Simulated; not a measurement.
# ZrN2, PBE0: a self-consistent calculation at fixed positions

Program: an electronic-structure code (development build), plane waves with its own PAW datasets. The cell is a known structure type with other elements put in, then strained and with its atoms displaced. It was generated, and needn't be a real material.

## Input

Lengths are in Å, energies in eV and positions fractional. Keys for the starting density, mixing and convergence are left out.

```yaml
crystal:
  lattice:
    - [0.006197, 2.545386, 2.516271]
    - [2.499658, 0.014646, 2.507822]
    - [2.45519, 2.492469, 0.059114]
  atoms:
    - { symbol: Zr, position: [0.006438, 0.99394, 0.992483] }
    - { symbol: "N", position: [0.262177, 0.26352, 0.213451] }
    - { symbol: "N", position: [0.749025, 0.765878, 0.781522] }
kpoints:
  mp_grid: { grid: [4, 4, 4], shift: [0, 0, 0] }
magnetization:
  spin_polarized: false
scf:
  occupations: { method: fermi_dirac }
hamiltonian:
  pseudopotentials: { kind: paw }
  xc: pbe0
basis:
  ecutwfc: 420
```

## Result

The hybrid ran on the mesh above. Its free energy and density were then corrected to a 6×6×6 mesh, by adding the change that a PBE run showed between the two meshes.

- Free energy: -4952.8278 eV per cell, -1650.9426 eV per atom (its zero depends on the PAW datasets)
- Valence electrons: 22
- k-points at the start of the run: 36
- Spin: not polarised

Electrons near each atom are the smooth valence density's integral over a sphere (radii in Å: Zr 1.40, N 1.02). The spheres may overlap, only waves up to 11 Å⁻¹ are summed, and the values aren't ionic charges.

| Atom | Electrons |
|---|---|
| Zr 1 | 10.74 |
| N 2 | 4.93 |
| N 3 | 4.93 |

Long-wave Fourier components of the smooth valence density, as its integral over the cell times exp(-iG·r), in electrons:

| h k l | d, Å | Re | Im |
|---|---|---|---|
| 1 1 1 | 2.905 | 4.50 | 0.43 |
| 1 0 0 | 2.895 | 5.39 | -0.21 |
| 0 1 0 | 2.883 | 5.68 | 0.25 |
| 0 0 1 | 2.814 | 6.85 | 0.27 |
| 1 0 1 | 2.511 | -1.01 | 0.15 |
| 1 1 0 | 2.481 | -1.04 | 0.73 |
| 0 1 1 | 2.474 | -1.00 | 0.84 |
| 2 1 1 | 1.790 | 5.65 | -0.47 |
| 1 -1 0 | 1.776 | 5.70 | 0.01 |
| 1 2 1 | 1.770 | 5.52 | -0.48 |
| 1 1 2 | 1.748 | 5.20 | -0.06 |
| 0 1 -1 | 1.741 | 5.32 | -0.34 |
| 1 0 -1 | 1.734 | 5.26 | -0.35 |
| 2 0 1 | 1.526 | 1.18 | -0.05 |

This state isn't known to be the ground state.
